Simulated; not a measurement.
# Ga3Mg3La3B, a composed functional: a self-consistent calculation at fixed positions

Program: an electronic-structure code (development build), plane waves with its own PAW datasets. The cell is a crystal's, with a point defect. It was generated, and needn't be a real material.

## Input

Lengths are in Å, energies in eV and positions fractional. Keys for the starting density, mixing and convergence are left out.

```yaml
crystal:
  lattice:
    - [7.592762, -0.039624, 0.100074]
    - [-3.830696, 6.595932, -0.2114]
    - [0.060503, -0.112648, 4.613299]
  atoms:
    - { symbol: Ga, position: [0.333617, 0.659939, 0.520738] }
    - { symbol: Ga, position: [0.672283, 0.341883, 0.495565] }
    - { symbol: Ga, position: [0.011708, 0.008093, 0.017146] }
    - { symbol: Mg, position: [0.23152, 0.998828, 0.492523] }
    - { symbol: Mg, position: [0.758392, 0.746846, 0.520338] }
    - { symbol: Mg, position: [0.007361, 0.235384, 0.507887] }
    - { symbol: La, position: [0.574498, 0.000987, 0.004451] }
    - { symbol: La, position: [0.416938, 0.408261, 0.000781] }
    - { symbol: La, position: [0.005295, 0.576409, 0.005887] }
    - { symbol: B, position: [0.175101, 0.942504, 0.09221] }
kpoints:
  mp_grid: { grid: [3, 3, 4], shift: [0.0, 0.5, 0.0] }
magnetization:
  spin_polarized: false
scf:
  occupations: { method: fermi_dirac, width: 0.1278 }
  lower_state_search: "off"
hamiltonian:
  pseudopotentials: { kind: paw }
  xc: { exchange: r2scan, correlation: pbesol }
basis:
  ecutwfc: 500
```

## Result

- Free energy: -36153.3508 eV per cell, -3615.3351 eV per atom (its zero depends on the PAW datasets)
- Energy extrapolated to zero smearing: -36153.2009 eV per cell
- Valence electrons: 105
- k-points at the start of the run: 19
- Spin: not polarised

Electrons near each atom are the smooth valence density's integral over a sphere (radii in Å: Ga 1.40, Mg 1.40, La 1.40, B 1.15). The spheres may overlap, only waves up to 11 Å⁻¹ are summed, and the values aren't ionic charges.

| Atom | Electrons |
|---|---|
| Ga 1 | 12.06 |
| Ga 2 | 12.10 |
| Ga 3 | 12.83 |
| Mg 4 | 9.28 |
| Mg 5 | 8.90 |
| Mg 6 | 8.91 |
| La 7 | 8.20 |
| La 8 | 8.22 |
| La 9 | 8.31 |
| B 10 | 3.50 |

Long-wave Fourier components of the smooth valence density, as its integral over the cell times exp(-iG·r), in electrons:

| h k l | d, Å | Re | Im |
|---|---|---|---|
| 1 -1 0 | 6.600 | 5.19 | -3.85 |
| 0 1 0 | 6.570 | 4.88 | -0.25 |
| 1 0 0 | 6.546 | 5.47 | -4.14 |
| 0 0 1 | 4.608 | -13.5 | -0.79 |
| 1 -1 1 | 3.864 | 2.54 | -2.04 |
| 0 1 -1 | 3.862 | 12.1 | 2.73 |
| 1 -2 0 | 3.809 | 16.6 | -5.24 |
| 2 -1 0 | 3.795 | 17.1 | 1.82 |
| 1 1 0 | 3.778 | 18.5 | -8.19 |
| 1 0 -1 | 3.771 | 8.63 | -0.84 |
| 1 0 1 | 3.765 | 6.57 | -4.41 |
| 1 -1 -1 | 3.697 | 9.23 | -1.27 |
| 0 1 1 | 3.689 | 8.87 | -3.38 |
| 2 -2 0 | 3.300 | 0.29 | -1.54 |

This state isn't known to be the ground state.
